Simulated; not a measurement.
# Ho2Au6, a composed functional: a self-consistent calculation at fixed positions

Program: an electronic-structure code (development build), plane waves with its own PAW datasets. The cell is strained, with displaced atoms. It was generated, and needn't be a real material.

## Input

Lengths are in Å, energies in eV and positions fractional. Keys for the starting density, mixing and convergence are left out.

```yaml
crystal:
  lattice:
    - [6.033602, 0.09574, 0.256247]
    - [0.078459, 5.014773, 0.029028]
    - [0.215086, 0.029732, 4.930602]
  atoms:
    - { symbol: Ho, position: [0.995576, 0.984746, 0.660303] }
    - { symbol: Ho, position: [0.50898, 0.506997, 0.371811] }
    - { symbol: Au, position: [0.245283, 0.015534, 0.132637] }
    - { symbol: Au, position: [0.750849, 0.026537, 0.137993] }
    - { symbol: Au, position: [0.723697, 0.513263, 0.84074] }
    - { symbol: Au, position: [0.270569, 0.507024, 0.850122] }
    - { symbol: Au, position: [0.998565, 0.492833, 0.337184] }
    - { symbol: Au, position: [0.503023, 0.020564, 0.652886] }
kpoints:
  mp_grid: { grid: [3, 4, 4], shift: [0.5, 0.0, 0.0] }
magnetization:
  spin_polarized: false
scf:
  occupations: { method: fermi_dirac }
  lower_state_search: standard
hamiltonian:
  pseudopotentials: { kind: paw }
  xc: { exchange: r2scan, correlation: pbe }
basis:
  ecutwfc: 500
```

## Result

- Free energy: -101626.7924 eV per cell, -12703.3491 eV per atom (its zero depends on the PAW datasets)
- Energy extrapolated to zero smearing: -101626.3964 eV per cell
- Valence electrons: 156
- k-points at the start of the run: 26
- Spin: not polarised

Electrons near each atom are the smooth valence density's integral over a sphere (radii in Å: Ho 1.40, Au 1.40). The spheres may overlap, only waves up to 11 Å⁻¹ are summed, and the values aren't ionic charges.

| Atom | Electrons |
|---|---|
| Ho 1 | 19.03 |
| Ho 2 | 19.12 |
| Au 3 | 17.97 |
| Au 4 | 18.00 |
| Au 5 | 18.03 |
| Au 6 | 18.03 |
| Au 7 | 17.94 |
| Au 8 | 18.03 |

Long-wave Fourier components of the smooth valence density, as its integral over the cell times exp(-iG·r), in electrons:

| h k l | d, Å | Re | Im |
|---|---|---|---|
| 1 0 0 | 6.015 | -4.28 | 1.95 |
| 0 1 0 | 5.013 | -0.42 | -2.45 |
| 0 0 1 | 4.917 | -0.04 | 3.93 |
| 1 0 1 | 3.977 | 1.33 | -5.06 |
| 1 1 0 | 3.910 | 8.28 | 1.35 |
| 1 -1 0 | 3.794 | 7.44 | -1.99 |
| 1 0 -1 | 3.656 | 1.14 | 0.55 |
| 0 1 1 | 3.527 | 0.32 | 2.40 |
| 0 1 -1 | 3.493 | 8.08 | -4.94 |
| 1 1 1 | 3.159 | -4.94 | 3.23 |
| 1 -1 1 | 3.074 | 0.65 | 7.39 |
| 2 0 0 | 3.007 | 4.59 | -2.39 |
| 1 1 -1 | 2.970 | 2.51 | -4.14 |
| 1 -1 -1 | 2.938 | -4.15 | -4.07 |

This state isn't known to be the ground state.
